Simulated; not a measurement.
# Ca4H4Cl4, PBE: a self-consistent calculation at fixed positions

Program: an electronic-structure code (development build), plane waves with its own PAW datasets. The cell is strained, with displaced atoms. It was generated, and needn't be a real material.

## Input

Lengths are in Å, energies in eV and positions fractional. Keys for the starting density, mixing and convergence are left out.

```yaml
crystal:
  lattice:
    - [7.903538, -0.100199, 0.083464]
    - [-0.050099, 3.649622, -0.088827]
    - [4.026119, -0.208354, 6.881675]
  atoms:
    - { symbol: Ca, position: [0.434932, 0.542716, 0.155529] }
    - { symbol: Ca, position: [0.888136, 0.531468, 0.17269] }
    - { symbol: Ca, position: [0.336191, 0.032214, 0.84619] }
    - { symbol: Ca, position: [0.826632, 0.99971, 0.865445] }
    - { symbol: H, position: [0.021265, 0.89136, 0.003461] }
    - { symbol: H, position: [0.507709, 0.045132, 0.985212] }
    - { symbol: H, position: [0.207306, 0.486297, 0.986116] }
    - { symbol: H, position: [0.745959, 0.54133, 0.005893] }
    - { symbol: Cl, position: [0.146284, 0.436653, 0.708445] }
    - { symbol: Cl, position: [0.64762, 0.515655, 0.692297] }
    - { symbol: Cl, position: [0.080664, 0.037938, 0.301962] }
    - { symbol: Cl, position: [0.590294, 0.019892, 0.293651] }
kpoints:
  mp_grid: { grid: [3, 5, 3], shift: [0.5, 0.0, 0.0] }
magnetization:
  spin_polarized: false
scf:
  occupations: { method: fermi_dirac }
  lower_state_search: "off"
hamiltonian:
  pseudopotentials: { kind: paw }
  xc: pbe
basis:
  ecutwfc: 420
```

## Result

- Free energy: -11664.3250 eV per cell, -972.0271 eV per atom (its zero depends on the PAW datasets)
- Energy extrapolated to zero smearing: -11664.3250 eV per cell
- Valence electrons: 72
- k-points at the start of the run: 23
- Spin: not polarised

Electrons near each atom are the smooth valence density's integral over a sphere (radii in Å: Ca 1.40, H 0.66, Cl 1.28). The spheres may overlap, only waves up to 11 Å⁻¹ are summed, and the values aren't ionic charges.

| Atom | Electrons |
|---|---|
| Ca 1 | 8.54 |
| Ca 2 | 8.66 |
| Ca 3 | 8.60 |
| Ca 4 | 8.59 |
| H 5 | 0.72 |
| H 6 | 0.72 |
| H 7 | 0.71 |
| H 8 | 0.75 |
| Cl 9 | 6.27 |
| Cl 10 | 6.26 |
| Cl 11 | 6.24 |
| Cl 12 | 6.32 |

Long-wave Fourier components of the smooth valence density, as its integral over the cell times exp(-iG·r), in electrons:

| h k l | d, Å | Re | Im |
|---|---|---|---|
| 1 0 1 | 6.901 | 2.06 | 1.03 |
| 0 0 1 | 6.833 | 16.1 | -1.11 |
| 1 0 0 | 6.780 | -1.17 | 2.61 |
| 1 0 2 | 3.982 | 1.84 | 2.03 |
| 2 0 1 | 3.950 | -0.03 | 0.33 |
| 1 0 -1 | 3.912 | -3.22 | 0.96 |
| 0 1 0 | 3.646 | 0.23 | -0.77 |
| 2 0 2 | 3.450 | -3.56 | -3.24 |
| 0 0 2 | 3.417 | -18.7 | 1.10 |
| 2 0 0 | 3.390 | 0.61 | 4.99 |
| 1 -1 1 | 3.287 | -0.34 | 0.48 |
| 0 1 -1 | 3.281 | -1.98 | -2.73 |
| 1 1 0 | 3.213 | -2.70 | -2.04 |
| 1 -1 0 | 3.209 | 3.48 | -0.55 |

This state isn't known to be the ground state.
